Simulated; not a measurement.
# NiF5Cu, r2SCAN: a self-consistent calculation at fixed positions

Program: an electronic-structure code (development build), plane waves with its own PAW datasets. The cell is a known structure type with other elements put in, at an estimated volume. It was generated, and needn't be a real material.

## Input

Lengths are in Å, energies in eV and positions fractional. Keys for the starting density, mixing and convergence are left out.

```yaml
crystal:
  lattice:
    - [5.36633186, 0.0, 0.0]
    - [0.03116436, 4.82630619, 0.0]
    - [-0.54787736, -1.08301813, 3.38220456]
  atoms:
    - { symbol: Ni, position: [0.0, 0.0, 0.0] }
    - { symbol: F, position: [0.1389, 0.2717, 0.8031] }
    - { symbol: F, position: [0.8611, 0.7283, 0.1969] }
    - { symbol: F, position: [0.5, 0.5, 0.5] }
    - { symbol: F, position: [0.686, 0.1416, 0.8871] }
    - { symbol: F, position: [0.314, 0.8584, 0.1129] }
    - { symbol: Cu, position: [0.5, 0.5, 0.0] }
kpoints:
  mp_grid: { grid: [4, 4, 5], shift: [0.0, 0.5, 0.0] }
magnetization:
  spin_polarized: true
scf:
  occupations: { method: gaussian, width: 0.0345 }
hamiltonian:
  pseudopotentials: { kind: paw }
  xc: r2scan
basis:
  ecutwfc: 500
```

## Result

- Free energy: -16523.0311 eV per cell, -2360.4330 eV per atom (its zero depends on the PAW datasets)
- Energy extrapolated to zero smearing: -16523.0309 eV per cell
- Valence electrons: 72
- k-points at the start of the run: 40
- Spin: collinear
- Total spin moment of the cell: about 0.0 μB

Electrons near each atom are the smooth valence density's integral over a sphere (radii in Å: Ni 1.38, F 0.96, Cu 1.40). The spheres may overlap, only waves up to 11 Å⁻¹ are summed, and the values aren't ionic charges. The spin moments are the program's own, from other spheres that don't overlap.

| Atom | Electrons | Spin moment, μB |
|---|---|---|
| Ni 1 | 17.90 | -1.29 |
| F 2 | 6.70 | 0.05 |
| F 3 | 6.70 | 0.05 |
| F 4 | 6.81 | 0.12 |
| F 5 | 6.73 | 0.08 |
| F 6 | 6.73 | 0.08 |
| Cu 7 | 19.20 | 1.01 |

Long-wave Fourier components of the smooth valence density, as its integral over the cell times exp(-iG·r), in electrons:

| h k l | d, Å | Re | Im |
|---|---|---|---|
| 1 0 0 | 5.299 | -4.31 | 0.00 |
| 0 1 0 | 4.596 | -1.06 | 0.00 |
| 1 -1 0 | 3.547 | 31.8 | 0.00 |
| 1 1 0 | 3.402 | 30.3 | 0.00 |
| 0 0 1 | 3.382 | 35.7 | 0.00 |
| 0 1 -1 | 3.236 | -6.76 | 0.00 |
| 1 0 -1 | 3.080 | 2.34 | 0.00 |
| 1 1 -1 | 2.924 | 23.3 | 0.00 |
| 1 0 1 | 2.666 | 4.69 | 0.00 |
| 2 0 0 | 2.649 | 22.2 | 0.00 |
| 1 -1 1 | 2.623 | 6.76 | 0.00 |
| 0 1 1 | 2.397 | 21.6 | 0.00 |
| 2 -1 0 | 2.338 | 4.75 | 0.00 |
| 1 -1 -1 | 2.303 | 22.9 | 0.00 |

This state isn't known to be the ground state.
